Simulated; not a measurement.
# Cd2Pd6F8, r2SCAN: a self-consistent calculation at fixed positions

Program: an electronic-structure code (development build), plane waves with its own PAW datasets. The cell is a known structure type with other elements put in, then strained and with its atoms displaced. It was generated, and needn't be a real material.

## Input

Lengths are in Å, energies in eV and positions fractional. Keys for the starting density, mixing and convergence are left out.

```yaml
crystal:
  lattice:
    - [5.886563, 0.049896, -0.046104]
    - [0.049896, 6.021423, -0.106455]
    - [-0.046104, -0.106455, 6.065386]
  atoms:
    - { symbol: Cd, position: [0.002929, 0.002668, 0.009001] }
    - { symbol: Cd, position: [0.50918, 0.4994, 0.520924] }
    - { symbol: Pd, position: [0.249529, 0.004046, 0.487277] }
    - { symbol: Pd, position: [0.482446, 0.749027, 0.031649] }
    - { symbol: Pd, position: [0.752066, 0.996756, 0.509574] }
    - { symbol: Pd, position: [0.498884, 0.254583, 0.009404] }
    - { symbol: Pd, position: [0.015221, 0.512031, 0.745243] }
    - { symbol: Pd, position: [0.9951, 0.525855, 0.241595] }
    - { symbol: F, position: [0.258339, 0.273421, 0.269236] }
    - { symbol: F, position: [0.272251, 0.754405, 0.761463] }
    - { symbol: F, position: [0.759937, 0.750666, 0.244483] }
    - { symbol: F, position: [0.74792, 0.24706, 0.746111] }
    - { symbol: F, position: [0.749025, 0.762836, 0.734345] }
    - { symbol: F, position: [0.753902, 0.259031, 0.255733] }
    - { symbol: F, position: [0.243246, 0.268333, 0.7547] }
    - { symbol: F, position: [0.248985, 0.759391, 0.248832] }
kpoints:
  mp_grid: { grid: [3, 3, 3], shift: [0.0, 0.5, 0.0] }
magnetization:
  spin_polarized: false
scf:
  occupations: { method: fermi_dirac }
  lower_state_search: "off"
hamiltonian:
  pseudopotentials: { kind: paw }
  xc: r2scan
basis:
  ecutwfc: 500
```

## Result

- Free energy: -64917.1581 eV per cell, -4057.3224 eV per atom (its zero depends on the PAW datasets)
- Energy extrapolated to zero smearing: -64916.9758 eV per cell
- Valence electrons: 204
- k-points at the start of the run: 14
- Spin: not polarised

Electrons near each atom are the smooth valence density's integral over a sphere (radii in Å: Cd 1.40, Pd 1.40, F 0.96). The spheres may overlap, only waves up to 11 Å⁻¹ are summed, and the values aren't ionic charges.

| Atom | Electrons |
|---|---|
| Cd 1 | 18.49 |
| Cd 2 | 18.46 |
| Pd 3 | 17.24 |
| Pd 4 | 17.47 |
| Pd 5 | 17.34 |
| Pd 6 | 17.23 |
| Pd 7 | 17.31 |
| Pd 8 | 17.43 |
| F 9 | 6.73 |
| F 10 | 6.74 |
| F 11 | 6.80 |
| F 12 | 6.73 |
| F 13 | 6.74 |
| F 14 | 6.72 |
| F 15 | 6.75 |
| F 16 | 6.83 |

Long-wave Fourier components of the smooth valence density, as its integral over the cell times exp(-iG·r), in electrons:

| h k l | d, Å | Re | Im |
|---|---|---|---|
| 0 0 1 | 6.062 | -0.64 | -3.03 |
| 0 1 0 | 6.018 | -1.10 | 3.39 |
| 1 0 0 | 5.886 | -0.18 | -2.14 |
| 0 1 -1 | 4.348 | -0.69 | 3.23 |
| 1 0 -1 | 4.255 | 4.33 | -3.13 |
| 1 1 0 | 4.243 | 5.29 | 3.83 |
| 0 1 1 | 4.198 | 5.70 | -1.77 |
| 1 0 1 | 4.191 | 2.97 | -3.79 |
| 1 -1 0 | 4.174 | 3.40 | -1.73 |
| 1 1 -1 | 3.535 | 6.31 | -0.28 |
| 1 -1 1 | 3.460 | -7.82 | 1.38 |
| 1 1 1 | 3.419 | -0.35 | 1.07 |
| 1 -1 -1 | 3.416 | 2.29 | -0.64 |
| 0 0 2 | 3.031 | 6.20 | -11.4 |

This state isn't known to be the ground state.
